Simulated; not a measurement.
# Sc6Sb2Fe, PBE: a self-consistent calculation at fixed positions

Program: an electronic-structure code (development build), plane waves with its own PAW datasets. The cell is strained, with displaced atoms. It was generated, and needn't be a real material.

## Input

Lengths are in Å, energies in eV and positions fractional. Keys for the starting density, mixing and convergence are left out.

```yaml
crystal:
  lattice:
    - [3.969807, 6.699684, 0.090317]
    - [-3.887919, 6.652407, -0.050772]
    - [0.073213, 0.011848, 3.928345]
  atoms:
    - { symbol: Sc, position: [0.232144, 0.772171, 0.989136] }
    - { symbol: Sc, position: [0.760824, 0.009684, 0.00573] }
    - { symbol: Sc, position: [0.994078, 0.249119, 0.012874] }
    - { symbol: Sb, position: [0.336161, 0.338017, 0.00063] }
    - { symbol: Sb, position: [0.671357, 0.656119, 0.992522] }
    - { symbol: Sc, position: [0.604775, 0.402939, 0.517955] }
    - { symbol: Sc, position: [0.395884, 0.002443, 0.487121] }
    - { symbol: Sc, position: [0.00429, 0.604369, 0.503517] }
    - { symbol: Fe, position: [0.00352, 0.989046, 0.498523] }
kpoints:
  mp_grid: { grid: [3, 3, 5], shift: [0.5, 0.5, 0.5] }
magnetization:
  spin_polarized: false
scf:
  occupations: { method: fermi_dirac }
  lower_state_search: "off"
hamiltonian:
  pseudopotentials: { kind: paw }
  xc: pbe
basis:
  ecutwfc: 420
```

## Result

- Free energy: -30269.4315 eV per cell, -3363.2702 eV per atom (its zero depends on the PAW datasets)
- Energy extrapolated to zero smearing: -30269.2658 eV per cell
- Valence electrons: 112
- k-points at the start of the run: 23
- Spin: not polarised

Electrons near each atom are the smooth valence density's integral over a sphere (radii in Å: Sc 1.40, Sb 1.40, Fe 1.40). The spheres may overlap, only waves up to 11 Å⁻¹ are summed, and the values aren't ionic charges.

| Atom | Electrons |
|---|---|
| Sc 1 | 9.58 |
| Sc 2 | 9.54 |
| Sc 3 | 9.52 |
| Sb 4 | 13.28 |
| Sb 5 | 13.29 |
| Sc 6 | 9.45 |
| Sc 7 | 9.40 |
| Sc 8 | 9.42 |
| Fe 9 | 15.64 |

Long-wave Fourier components of the smooth valence density, as its integral over the cell times exp(-iG·r), in electrons:

| h k l | d, Å | Re | Im |
|---|---|---|---|
| 1 0 0 | 6.805 | 7.58 | 0.16 |
| 0 1 0 | 6.734 | 5.69 | 0.28 |
| 1 1 0 | 6.676 | 8.38 | 0.29 |
| 1 -1 0 | 3.927 | 17.0 | -5.28 |
| 0 0 1 | 3.926 | 8.45 | 0.39 |
| 2 1 0 | 3.892 | 18.8 | 3.24 |
| 1 2 0 | 3.852 | 18.4 | 0.55 |
| 1 0 1 | 3.453 | -10.4 | 0.11 |
| 0 1 -1 | 3.435 | -9.61 | 0.16 |
| 2 0 0 | 3.402 | 5.87 | -0.56 |
| 1 1 1 | 3.393 | -9.40 | 0.56 |
| 1 1 -1 | 3.376 | -8.89 | -1.88 |
| 0 2 0 | 3.367 | 8.25 | 1.99 |
| 1 0 -1 | 3.351 | -9.21 | 1.82 |

This state isn't known to be the ground state.
